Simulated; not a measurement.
# Eu4Cd4Sb6, PBE: a self-consistent calculation at fixed positions

Program: an electronic-structure code (development build), plane waves with its own PAW datasets. The cell is a known structure type with other elements put in, then strained and with its atoms displaced. It was generated, and needn't be a real material.

## Input

Lengths are in Å, energies in eV and positions fractional. Keys for the starting density, mixing and convergence are left out.

```yaml
crystal:
  lattice:
    - [0.083703, 4.502495, -0.006064]
    - [8.277828, -2.09356, 0.197655]
    - [-1.176478, 2.24614, -10.225577]
  atoms:
    - { symbol: Eu, position: [0.316739, 0.892108, 0.33485] }
    - { symbol: Eu, position: [0.742836, 0.133541, 0.680027] }
    - { symbol: Eu, position: [0.412088, 0.743029, 0.912357] }
    - { symbol: Eu, position: [0.606271, 0.266279, 0.046771] }
    - { symbol: Cd, position: [0.048689, 0.776772, 0.688033] }
    - { symbol: Cd, position: [0.99348, 0.247779, 0.302349] }
    - { symbol: Cd, position: [0.460862, 0.499463, 0.642663] }
    - { symbol: Cd, position: [0.620301, 0.542679, 0.345875] }
    - { symbol: Sb, position: [0.066948, 0.052304, 0.897881] }
    - { symbol: Sb, position: [0.924546, 0.974167, 0.104379] }
    - { symbol: Sb, position: [0.203491, 0.529125, 0.203191] }
    - { symbol: Sb, position: [0.804065, 0.457584, 0.809211] }
    - { symbol: Sb, position: [0.414892, 0.236785, 0.452442] }
    - { symbol: Sb, position: [0.694277, 0.778927, 0.557903] }
kpoints:
  mp_grid: { grid: [4, 3, 2], shift: [0.5, 0.0, 0.5] }
magnetization:
  spin_polarized: false
scf:
  occupations: { method: fermi_dirac }
  lower_state_search: "off"
hamiltonian:
  pseudopotentials: { kind: paw }
  xc: pbe
basis:
  ecutwfc: 420
```

## Result

- Free energy: -106967.3711 eV per cell, -7640.5265 eV per atom (its zero depends on the PAW datasets)
- Energy extrapolated to zero smearing: -106965.6036 eV per cell
- Valence electrons: 238
- k-points at the start of the run: 12
- Spin: not polarised

Electrons near each atom are the smooth valence density's integral over a sphere (radii in Å: Eu 1.40, Cd 1.40, Sb 1.40). The spheres may overlap, only waves up to 11 Å⁻¹ are summed, and the values aren't ionic charges.

| Atom | Electrons |
|---|---|
| Eu 1 | 14.77 |
| Eu 2 | 14.82 |
| Eu 3 | 14.75 |
| Eu 4 | 14.80 |
| Cd 5 | 19.06 |
| Cd 6 | 18.92 |
| Cd 7 | 18.96 |
| Cd 8 | 18.93 |
| Sb 9 | 13.51 |
| Sb 10 | 13.46 |
| Sb 11 | 13.32 |
| Sb 12 | 13.30 |
| Sb 13 | 13.33 |
| Sb 14 | 13.52 |

Long-wave Fourier components of the smooth valence density, as its integral over the cell times exp(-iG·r), in electrons:

| h k l | d, Å | Re | Im |
|---|---|---|---|
| 0 0 1 | 10.191 | -17.3 | 3.57 |
| 0 1 0 | 8.234 | -10.0 | -0.66 |
| 0 1 -1 | 6.900 | 39.9 | -9.61 |
| 0 1 1 | 6.003 | -6.10 | -4.33 |
| 0 0 2 | 5.096 | -26.9 | 3.90 |
| 0 1 -2 | 4.637 | 14.5 | -3.02 |
| 1 0 0 | 4.315 | -8.04 | 10.5 |
| 1 0 1 | 4.256 | 3.39 | -3.68 |
| 1 -1 1 | 4.242 | -2.65 | 6.77 |
| 1 -1 0 | 4.173 | 18.9 | -2.22 |
| 0 2 0 | 4.117 | -6.08 | -1.54 |
| 0 1 2 | 4.082 | 28.3 | -4.50 |
| 0 2 -1 | 4.020 | 7.16 | 6.13 |
| 1 0 -1 | 3.741 | 36.2 | -2.40 |

This state isn't known to be the ground state.
